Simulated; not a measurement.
# Se8La6, a composed functional: a self-consistent calculation at fixed positions

Program: an electronic-structure code (development build), plane waves with its own PAW datasets. The cell matches entry 1537932 of the Crystallography Open Database, at 1.003 times its volume per atom.

## Input

Lengths are in Å, energies in eV and positions fractional. Keys for the starting density, mixing and convergence are left out.

```yaml
crystal:
  lattice:
    - [-4.535173, 4.535173, 4.535173]
    - [4.535173, -4.535173, 4.535173]
    - [4.535173, 4.535173, -4.535173]
  atoms:
    - { symbol: Se, position: [0.15, 0.15, 0.15] }
    - { symbol: Se, position: [0.85, 0.5, 0.0] }
    - { symbol: Se, position: [0.5, 0.0, 0.35] }
    - { symbol: Se, position: [0.0, 0.85, 0.5] }
    - { symbol: Se, position: [0.35, 0.5, 0.0] }
    - { symbol: Se, position: [0.65, 0.65, 0.65] }
    - { symbol: Se, position: [0.0, 0.35, 0.5] }
    - { symbol: Se, position: [0.5, 0.0, 0.85] }
    - { symbol: La, position: [0.25, 0.625, 0.375] }
    - { symbol: La, position: [0.375, 0.25, 0.625] }
    - { symbol: La, position: [0.75, 0.875, 0.125] }
    - { symbol: La, position: [0.125, 0.75, 0.875] }
    - { symbol: La, position: [0.625, 0.375, 0.25] }
    - { symbol: La, position: [0.875, 0.125, 0.75] }
kpoints:
  mp_grid: { grid: [3, 3, 3], shift: [0.5, 0.5, 0.5] }
magnetization:
  spin_polarized: false
scf:
  occupations: { method: fermi_dirac, width: 0.0371 }
  lower_state_search: "off"
hamiltonian:
  pseudopotentials: { kind: paw }
  xc:
    exchange: { pbe: { weight: 1.0, kappa: 0.499, mu: 0.1024 } }
    correlation: pbesol
basis:
  ecutwfc: 420
```

## Result

- Free energy: -80128.9587 eV per cell, -5723.4970 eV per atom (its zero depends on the PAW datasets)
- Energy extrapolated to zero smearing: -80128.9230 eV per cell
- Valence electrons: 194
- k-points at the start of the run: 4
- Spin: not polarised

Electrons near each atom are the smooth valence density's integral over a sphere (radii in Å: Se 1.40, La 1.40). The spheres may overlap, only waves up to 11 Å⁻¹ are summed, and the values aren't ionic charges.

| Atom | Electrons |
|---|---|
| Se 1 | 15.08 |
| Se 2 | 15.08 |
| Se 3 | 15.08 |
| Se 4 | 15.08 |
| Se 5 | 15.08 |
| Se 6 | 15.08 |
| Se 7 | 15.08 |
| Se 8 | 15.08 |
| La 9 | 8.18 |
| La 10 | 8.18 |
| La 11 | 8.18 |
| La 12 | 8.18 |
| La 13 | 8.18 |
| La 14 | 8.18 |

Long-wave Fourier components of the smooth valence density, as its integral over the cell times exp(-iG·r), in electrons:

| h k l | d, Å | Re | Im |
|---|---|---|---|
| 0 1 1 | 3.703 | -21.4 | -8.16 |
| 0 1 -2 | 3.703 | -21.4 | -8.16 |
| 0 2 -1 | 3.703 | 21.4 | -8.16 |
| 1 0 1 | 3.703 | -21.4 | -8.16 |
| 1 0 -2 | 3.703 | 21.4 | 8.16 |
| 1 1 0 | 3.703 | -21.4 | -8.16 |
| 1 1 -2 | 3.703 | 21.4 | 8.16 |
| 1 -2 0 | 3.703 | -21.4 | -8.16 |
| 1 -2 1 | 3.703 | 21.4 | 8.16 |
| 2 0 -1 | 3.703 | -21.4 | 8.16 |
| 2 -1 0 | 3.703 | 21.4 | -8.16 |
| 2 -1 -1 | 3.703 | 21.4 | -8.16 |
| 0 0 2 | 3.207 | 22.7 | 0.00 |
| 0 2 0 | 3.207 | 22.7 | 0.00 |

This state isn't known to be the ground state.
